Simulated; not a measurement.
# Co2Se2, a composed functional +U: a self-consistent calculation at fixed positions

Program: an electronic-structure code (development build), plane waves with its own PAW datasets. The cell is a known structure type with other elements put in, at an estimated volume. It was generated, and needn't be a real material.

## Input

Lengths are in Å, energies in eV and positions fractional. Keys for the starting density, mixing and convergence are left out.

```yaml
crystal:
  lattice:
    - [1.956936, 3.389512, 0.0]
    - [-1.956936, 3.389512, 0.0]
    - [0.0, 0.0, 6.421504]
  atoms:
    - { symbol: Co, position: [0.33333, 0.33334, 0.0], spin: 3.0 }
    - { symbol: Co, position: [0.66666, 0.66667, 0.5], spin: 3.0 }
    - { symbol: Se, position: [0.33333, 0.33334, 0.385] }
    - { symbol: Se, position: [0.66666, 0.66667, 0.885] }
kpoints:
  mp_grid: { grid: [5, 5, 3], shift: [0.0, 0.0, 0.5] }
magnetization:
  spin_polarized: true
scf:
  occupations: { method: methfessel_paxton, width: 0.0232 }
  lower_state_search: full
hamiltonian:
  pseudopotentials: { kind: paw }
  xc: { exchange: { rpbe: 0.5, rpw86: 0.5 }, correlation: lyp }
  hubbard:
    projectors: all-electron-ortho-atomic
    sites: [{ species: Co, l: d, u_eff: 6.58 }]
basis:
  ecutwfc: 420
```

## Result

- Free energy: -21258.7193 eV per cell, -5314.6798 eV per atom (its zero depends on the PAW datasets)
- Energy extrapolated to zero smearing: -21258.7193 eV per cell
- Valence electrons: 66
- k-points at the start of the run: 38 (the crystal's symmetry wasn't imposed)
- Spin: collinear
- Total spin moment of the cell: about 0.0 μB

Electrons near each atom are the smooth valence density's integral over a sphere (radii in Å: Co 1.39, Se 1.40). The spheres may overlap, only waves up to 11 Å⁻¹ are summed, and the values aren't ionic charges. The spin moments are the program's own, from other spheres that don't overlap.

| Atom | Electrons | Spin moment, μB |
|---|---|---|
| Co 1 | 16.34 | -2.57 |
| Co 2 | 16.34 | 2.57 |
| Se 3 | 15.36 | 0.04 |
| Se 4 | 15.36 | -0.04 |

Long-wave Fourier components of the smooth valence density, as the integral over the cell of the density times exp(-iG·r), in electrons:

| h k l | d, Å | Re | Im |
|---|---|---|---|
| 1 0 0 | 3.389 | -25.0 | 0.00 |
| 0 1 0 | 3.389 | -25.0 | 0.00 |
| 1 1 0 | 3.389 | -25.0 | 0.00 |
| 0 0 2 | 3.211 | 28.6 | 22.7 |
| 0 1 1 | 2.998 | -12.6 | -7.32 |
| 0 1 -1 | 2.998 | 12.6 | -7.32 |
| 1 0 1 | 2.998 | -12.6 | -7.32 |
| 1 0 -1 | 2.998 | 12.6 | -7.32 |
| 1 1 1 | 2.998 | 12.6 | 7.32 |
| 1 1 -1 | 2.998 | -12.6 | 7.32 |
| 1 0 2 | 2.331 | -11.9 | -8.91 |
| 1 0 -2 | 2.331 | -11.9 | 8.91 |
| 0 1 2 | 2.331 | -11.9 | -8.91 |
| 0 1 -2 | 2.331 | -11.9 | 8.91 |

This state isn't known to be the ground state.
